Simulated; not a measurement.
# Au, r2SCAN50: a self-consistent calculation at fixed positions

Program: an electronic-structure code (development build), plane waves with its own PAW datasets. The system is an isolated atom, molecule or cluster in a periodic box.

## Input

Lengths are in Å, energies in eV and positions fractional. Keys for the starting density, mixing and convergence are left out.

```yaml
crystal:
  lattice:
    - [8.179113, 0.0, 0.0]
    - [0.0, 8.179113, 0.0]
    - [0.0, 0.0, 8.179113]
  atoms:
    - { symbol: Au, position: [0.5, 0.5, 0.5], spin: 1.0 }
kpoints:
  mp_grid: { grid: [1, 1, 1], shift: [0, 0, 0] }
magnetization:
  spin_polarized: true
scf:
  occupations: { method: fermi_dirac }
hamiltonian:
  pseudopotentials: { kind: paw }
  xc: r2scan50
basis:
  ecutwfc: 500
```

## Result

- Free energy: -13154.7334 eV per cell, -13154.7334 eV per atom (its zero depends on the PAW datasets)
- Energy extrapolated to zero smearing: -13154.7334 eV per cell
- Valence electrons: 19
- k-points at the start of the run: 1
- Spin: collinear
- Total spin moment of the cell: about 1.0 μB

Electrons near each atom are the smooth valence density's integral over a sphere (radii in Å: Au 1.40). The spheres may overlap, only waves up to 11 Å⁻¹ are summed, and the values aren't ionic charges. The spin moments are the program's own, from other spheres that don't overlap.

| Atom | Electrons | Spin moment, μB |
|---|---|---|
| Au 1 | 17.62 | 0.99 |

Long-wave Fourier components of the smooth valence density, as its integral over the cell times exp(-iG·r), in electrons:

| h k l | d, Å | Re | Im |
|---|---|---|---|
| 0 0 1 | 8.179 | -17.7 | 0.00 |
| 0 1 0 | 8.179 | -17.7 | 0.00 |
| 1 0 0 | 8.179 | -17.7 | 0.00 |
| 0 1 1 | 5.784 | 16.5 | 0.00 |
| 0 1 -1 | 5.784 | 16.5 | 0.00 |
| 1 0 1 | 5.784 | 16.5 | 0.00 |
| 1 0 -1 | 5.784 | 16.5 | 0.00 |
| 1 1 0 | 5.784 | 16.5 | 0.00 |
| 1 -1 0 | 5.784 | 16.5 | 0.00 |
| 1 1 1 | 4.722 | -15.5 | 0.00 |
| 1 1 -1 | 4.722 | -15.5 | 0.00 |
| 1 -1 1 | 4.722 | -15.5 | 0.00 |
| 1 -1 -1 | 4.722 | -15.5 | 0.00 |
| 0 0 2 | 4.090 | 14.6 | 0.00 |

This state isn't known to be the ground state.
